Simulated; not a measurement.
# O4B4Pr2, PBE: a self-consistent calculation at fixed positions

Program: an electronic-structure code (development build), plane waves with its own PAW datasets. The cell is a known structure type with other elements put in, at an estimated volume. It was generated, and needn't be a real material.

## Input

Lengths are in Å, energies in eV and positions fractional. Keys for the starting density, mixing and convergence are left out.

```yaml
crystal:
  lattice:
    - [5.431219, 0.0, 0.0]
    - [0.0, 5.431219, 0.0]
    - [0.0, 0.0, 3.800561]
  atoms:
    - { symbol: O, position: [0.161, 0.661, 0.5] }
    - { symbol: O, position: [0.339, 0.161, 0.5] }
    - { symbol: O, position: [0.839, 0.339, 0.5] }
    - { symbol: O, position: [0.661, 0.839, 0.5] }
    - { symbol: B, position: [0.361, 0.861, 0.5] }
    - { symbol: B, position: [0.139, 0.361, 0.5] }
    - { symbol: B, position: [0.639, 0.139, 0.5] }
    - { symbol: B, position: [0.861, 0.639, 0.5] }
    - { symbol: Pr, position: [0.0, 0.0, 0.0] }
    - { symbol: Pr, position: [0.5, 0.5, 0.0] }
kpoints:
  mp_grid: { grid: [4, 4, 5], shift: [0.5, 0.5, 0.5] }
magnetization:
  spin_polarized: false
scf:
  occupations: { method: fermi_dirac, width: 0.0431 }
  lower_state_search: "off"
hamiltonian:
  pseudopotentials: { kind: paw }
  xc: pbe
basis:
  ecutwfc: 420
```

## Result

- Free energy: -16751.7827 eV per cell, -1675.1783 eV per atom (its zero depends on the PAW datasets)
- Energy extrapolated to zero smearing: -16751.7187 eV per cell
- Valence electrons: 62
- k-points at the start of the run: 9
- Spin: not polarised

Electrons near each atom are the smooth valence density's integral over a sphere (radii in Å: O 0.95, B 1.15, Pr 1.40). The spheres may overlap, only waves up to 11 Å⁻¹ are summed, and the values aren't ionic charges.

| Atom | Electrons |
|---|---|
| O 1 | 5.82 |
| O 2 | 5.82 |
| O 3 | 5.82 |
| O 4 | 5.82 |
| B 5 | 3.54 |
| B 6 | 3.54 |
| B 7 | 3.54 |
| B 8 | 3.54 |
| Pr 9 | 10.62 |
| Pr 10 | 10.62 |

Long-wave Fourier components of the smooth valence density, as its integral over the cell times exp(-iG·r), in electrons:

| h k l | d, Å | Re | Im |
|---|---|---|---|
| 1 1 0 | 3.841 | 6.61 | 0.00 |
| 1 -1 0 | 3.841 | 6.61 | 0.00 |
| 0 0 1 | 3.801 | -11.0 | 0.00 |
| 0 2 0 | 2.716 | 1.79 | 0.00 |
| 2 0 0 | 2.716 | 1.79 | 0.00 |
| 1 1 1 | 2.701 | 15.6 | 0.00 |
| 1 1 -1 | 2.701 | 15.6 | 0.00 |
| 1 -1 1 | 2.701 | 15.6 | 0.00 |
| 1 -1 -1 | 2.701 | 15.6 | 0.00 |
| 1 2 0 | 2.429 | -8.32 | 0.00 |
| 1 -2 0 | 2.429 | 8.32 | 0.00 |
| 2 1 0 | 2.429 | 8.32 | 0.00 |
| 2 -1 0 | 2.429 | -8.32 | 0.00 |
| 0 2 1 | 2.209 | 12.8 | 0.00 |

This state isn't known to be the ground state.
